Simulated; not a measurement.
# CdRb2Te2O6, a composed functional: a self-consistent calculation at fixed positions

Program: an electronic-structure code (development build), plane waves with its own PAW datasets. The cell is a known structure type with other elements put in, at an estimated volume. It was generated, and needn't be a real material.

## Input

Lengths are in Å, energies in eV and positions fractional. Keys for the starting density, mixing and convergence are left out.

```yaml
crystal:
  lattice:
    - [5.979124, 0.0, 0.0]
    - [-2.989562, 5.178077, 0.0]
    - [-2.989562, 1.726026, 6.817062]
  atoms:
    - { symbol: Cd, position: [0.0, 0.0, 0.0] }
    - { symbol: Rb, position: [0.8038, 0.1962, 0.4113] }
    - { symbol: Rb, position: [0.1962, 0.8038, 0.5887] }
    - { symbol: Te, position: [0.62695, 0.37305, 0.88075] }
    - { symbol: Te, position: [0.37305, 0.62695, 0.11925] }
    - { symbol: O, position: [0.74441, 0.25559, 0.77203] }
    - { symbol: O, position: [0.74441, 0.71679, 0.77203] }
    - { symbol: O, position: [0.28321, 0.25559, 0.77203] }
    - { symbol: O, position: [0.25559, 0.74441, 0.22797] }
    - { symbol: O, position: [0.71679, 0.74441, 0.22797] }
    - { symbol: O, position: [0.25559, 0.28321, 0.22797] }
kpoints:
  mp_grid: { grid: [4, 4, 3], shift: [0.5, 0.5, 0.5] }
magnetization:
  spin_polarized: false
scf:
  occupations: { method: fermi_dirac, width: 0.1167 }
  lower_state_search: "off"
hamiltonian:
  pseudopotentials: { kind: paw }
  xc: { exchange: r2scan, correlation: pbe }
basis:
  ecutwfc: 500
```

## Result

- Free energy: -32222.9207 eV per cell, -2929.3564 eV per atom (its zero depends on the PAW datasets)
- Energy extrapolated to zero smearing: -32222.9207 eV per cell
- Valence electrons: 106
- k-points at the start of the run: 16
- Spin: not polarised

Electrons near each atom are the smooth valence density's integral over a sphere (radii in Å: Cd 1.40, Rb 1.40, Te 1.40, O 0.95). The spheres may overlap, only waves up to 11 Å⁻¹ are summed, and the values aren't ionic charges.

| Atom | Electrons |
|---|---|
| Cd 1 | 18.45 |
| Rb 2 | 7.47 |
| Rb 3 | 7.47 |
| Te 4 | 15.71 |
| Te 5 | 15.71 |
| O 6 | 5.84 |
| O 7 | 5.84 |
| O 8 | 5.84 |
| O 9 | 5.84 |
| O 10 | 5.84 |
| O 11 | 5.84 |

Long-wave Fourier components of the smooth valence density, as its integral over the cell times exp(-iG·r), in electrons:

| h k l | d, Å | Re | Im |
|---|---|---|---|
| 0 0 1 | 6.817 | 30.7 | 0.00 |
| 1 0 0 | 5.020 | 0.62 | 0.00 |
| 0 1 0 | 5.020 | 0.62 | 0.00 |
| 1 -1 -1 | 5.020 | 0.60 | 0.00 |
| 1 0 -1 | 4.620 | 16.7 | 0.00 |
| 0 1 1 | 4.620 | 16.7 | 0.00 |
| 1 -1 0 | 4.620 | 16.7 | 0.00 |
| 1 0 1 | 3.638 | -14.5 | 0.00 |
| 0 1 -1 | 3.638 | -14.5 | 0.00 |
| 1 -1 -2 | 3.638 | -14.5 | 0.00 |
| 0 0 2 | 3.409 | -7.88 | 0.00 |
| 0 1 2 | 3.210 | 40.7 | 0.00 |
| 1 0 -2 | 3.210 | 40.7 | 0.00 |
| 1 -1 1 | 3.210 | 40.7 | 0.00 |

This state isn't known to be the ground state.
